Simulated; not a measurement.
# TeRb2Cl6, r2SCAN: a self-consistent calculation at fixed positions

Program: an electronic-structure code (development build), plane waves with its own PAW datasets. The cell is strained, with displaced atoms. It was generated, and needn't be a real material.

## Input

Lengths are in Å, energies in eV and positions fractional. Keys for the starting density, mixing and convergence are left out.

```yaml
crystal:
  lattice:
    - [0.001307, 5.10087, 5.088489]
    - [5.051744, 0.0083, 5.081496]
    - [5.075407, 5.11754, -0.015364]
  atoms:
    - { symbol: Te, position: [0.022197, 0.994995, 0.994485] }
    - { symbol: Rb, position: [0.256874, 0.256766, 0.226431] }
    - { symbol: Rb, position: [0.75211, 0.74354, 0.776278] }
    - { symbol: Cl, position: [0.742775, 0.241785, 0.24171] }
    - { symbol: Cl, position: [0.261241, 0.760985, 0.232084] }
    - { symbol: Cl, position: [0.240009, 0.773339, 0.739675] }
    - { symbol: Cl, position: [0.756104, 0.274791, 0.726909] }
    - { symbol: Cl, position: [0.238185, 0.265523, 0.761374] }
    - { symbol: Cl, position: [0.78486, 0.715047, 0.267586] }
kpoints:
  mp_grid: { grid: [3, 3, 3], shift: [0.5, 0.5, 0.0] }
magnetization:
  spin_polarized: false
scf:
  occupations: { method: fermi_dirac }
  lower_state_search: "off"
hamiltonian:
  pseudopotentials: { kind: paw }
  xc: r2scan
basis:
  ecutwfc: 500
```

## Result

- Free energy: -20064.9401 eV per cell, -2229.4378 eV per atom (its zero depends on the PAW datasets)
- Energy extrapolated to zero smearing: -20064.9401 eV per cell
- Valence electrons: 76
- k-points at the start of the run: 14
- Spin: not polarised

Electrons near each atom are the smooth valence density's integral over a sphere (radii in Å: Te 1.40, Rb 1.40, Cl 1.28). The spheres may overlap, only waves up to 11 Å⁻¹ are summed, and the values aren't ionic charges.

| Atom | Electrons |
|---|---|
| Te 1 | 13.89 |
| Rb 2 | 7.44 |
| Rb 3 | 7.44 |
| Cl 4 | 6.22 |
| Cl 5 | 6.23 |
| Cl 6 | 6.25 |
| Cl 7 | 6.18 |
| Cl 8 | 6.22 |
| Cl 9 | 6.19 |

Long-wave Fourier components of the smooth valence density, as the integral over the cell of the density times exp(-iG·r), in electrons:

| h k l | d, Å | Re | Im |
|---|---|---|---|
| 0 0 1 | 5.895 | 15.0 | 0.44 |
| 1 1 1 | 5.872 | 13.1 | -0.74 |
| 1 0 0 | 5.870 | 14.6 | -1.74 |
| 0 1 0 | 5.859 | 11.5 | 0.20 |
| 1 0 1 | 5.105 | 10.4 | -2.23 |
| 1 1 0 | 5.093 | 10.4 | -2.63 |
| 0 1 1 | 5.063 | 10.7 | 0.69 |
| 0 1 -1 | 3.608 | 12.0 | -0.09 |
| 1 1 2 | 3.604 | 11.5 | -4.40 |
| 2 1 1 | 3.603 | 11.8 | 0.47 |
| 1 0 -1 | 3.598 | 11.5 | -3.72 |
| 1 -1 0 | 3.586 | 11.3 | -4.56 |
| 1 2 1 | 3.583 | 11.9 | -1.91 |
| 1 0 2 | 3.082 | 5.75 | -0.21 |

This state isn't known to be the ground state.
